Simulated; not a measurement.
# Tl2Ti2P2S10, PBEsol: a self-consistent calculation at fixed positions

Program: an electronic-structure code (development build), plane waves with its own PAW datasets. The cell matches entry 4000515 of the Crystallography Open Database, at 0.983 times its volume per atom.

## Input

Lengths are in Å, energies in eV and positions fractional. Keys for the starting density, mixing and convergence are left out.

```yaml
crystal:
  lattice:
    - [6.192135, 0.0, 0.0]
    - [-0.235247, 6.995502, 0.0]
    - [-1.189679, -2.547366, 8.507584]
  atoms:
    - { symbol: Tl, position: [0.27458, 0.31594, 0.5471] }
    - { symbol: Tl, position: [0.72542, 0.68406, 0.4529] }
    - { symbol: Ti, position: [0.5022, 0.2762, 0.0009] }
    - { symbol: Ti, position: [0.4978, 0.7238, 0.9991] }
    - { symbol: P, position: [0.723, 0.1032, 0.2715] }
    - { symbol: P, position: [0.277, 0.8968, 0.7285] }
    - { symbol: S, position: [0.3971, 0.0609, 0.1752] }
    - { symbol: S, position: [0.6029, 0.9391, 0.8248] }
    - { symbol: S, position: [0.333, 0.5428, 0.1337] }
    - { symbol: S, position: [0.667, 0.4572, 0.8663] }
    - { symbol: S, position: [0.8451, 0.3081, 0.1759] }
    - { symbol: S, position: [0.1549, 0.6919, 0.8241] }
    - { symbol: S, position: [0.1579, 0.1655, 0.8291] }
    - { symbol: S, position: [0.8421, 0.8345, 0.1709] }
    - { symbol: S, position: [0.7732, 0.185, 0.5029] }
    - { symbol: S, position: [0.2268, 0.815, 0.4971] }
kpoints:
  mp_grid: { grid: [3, 3, 2], shift: [0.5, 0.5, 0.5] }
magnetization:
  spin_polarized: false
scf:
  occupations: { method: fermi_dirac, width: 0.0766 }
  lower_state_search: "off"
hamiltonian:
  pseudopotentials: { kind: paw }
  xc: pbesol
basis:
  ecutwfc: 420
```

## Result

- Free energy: -37879.7466 eV per cell, -2367.4842 eV per atom (its zero depends on the PAW datasets)
- Energy extrapolated to zero smearing: -37879.7463 eV per cell
- Valence electrons: 120
- k-points at the start of the run: 9
- Spin: not polarised

Electrons near each atom are the smooth valence density's integral over a sphere (radii in Å: Tl 1.40, Ti 1.40, P 1.39, S 1.32). The spheres may overlap, only waves up to 11 Å⁻¹ are summed, and the values aren't ionic charges.

| Atom | Electrons |
|---|---|
| Tl 1 | 11.13 |
| Tl 2 | 11.13 |
| Ti 3 | 11.17 |
| Ti 4 | 11.17 |
| P 5 | 5.75 |
| P 6 | 5.75 |
| S 7 | 5.46 |
| S 8 | 5.46 |
| S 9 | 5.36 |
| S 10 | 5.36 |
| S 11 | 5.45 |
| S 12 | 5.45 |
| S 13 | 5.44 |
| S 14 | 5.44 |
| S 15 | 5.44 |
| S 16 | 5.44 |

Long-wave Fourier components of the smooth valence density, as its integral over the cell times exp(-iG·r), in electrons:

| h k l | d, Å | Re | Im |
|---|---|---|---|
| 0 0 1 | 8.508 | 9.70 | 0.00 |
| 0 1 0 | 6.702 | -0.98 | 0.00 |
| 0 1 -1 | 6.199 | -0.46 | 0.00 |
| 1 0 0 | 6.120 | -25.7 | 0.00 |
| 1 0 -1 | 5.359 | -35.0 | 0.00 |
| 1 -1 0 | 4.697 | 7.75 | 0.00 |
| 0 1 1 | 4.655 | -1.32 | 0.00 |
| 1 0 1 | 4.652 | -4.56 | 0.00 |
| 1 1 -1 | 4.443 | 5.68 | 0.00 |
| 1 1 0 | 4.361 | -2.76 | 0.00 |
| 1 -1 1 | 4.272 | -3.67 | 0.00 |
| 0 0 2 | 4.254 | 21.2 | 0.00 |
| 0 1 -2 | 4.174 | -4.74 | 0.00 |
| 1 -1 -1 | 3.968 | -9.77 | 0.00 |

This state isn't known to be the ground state.
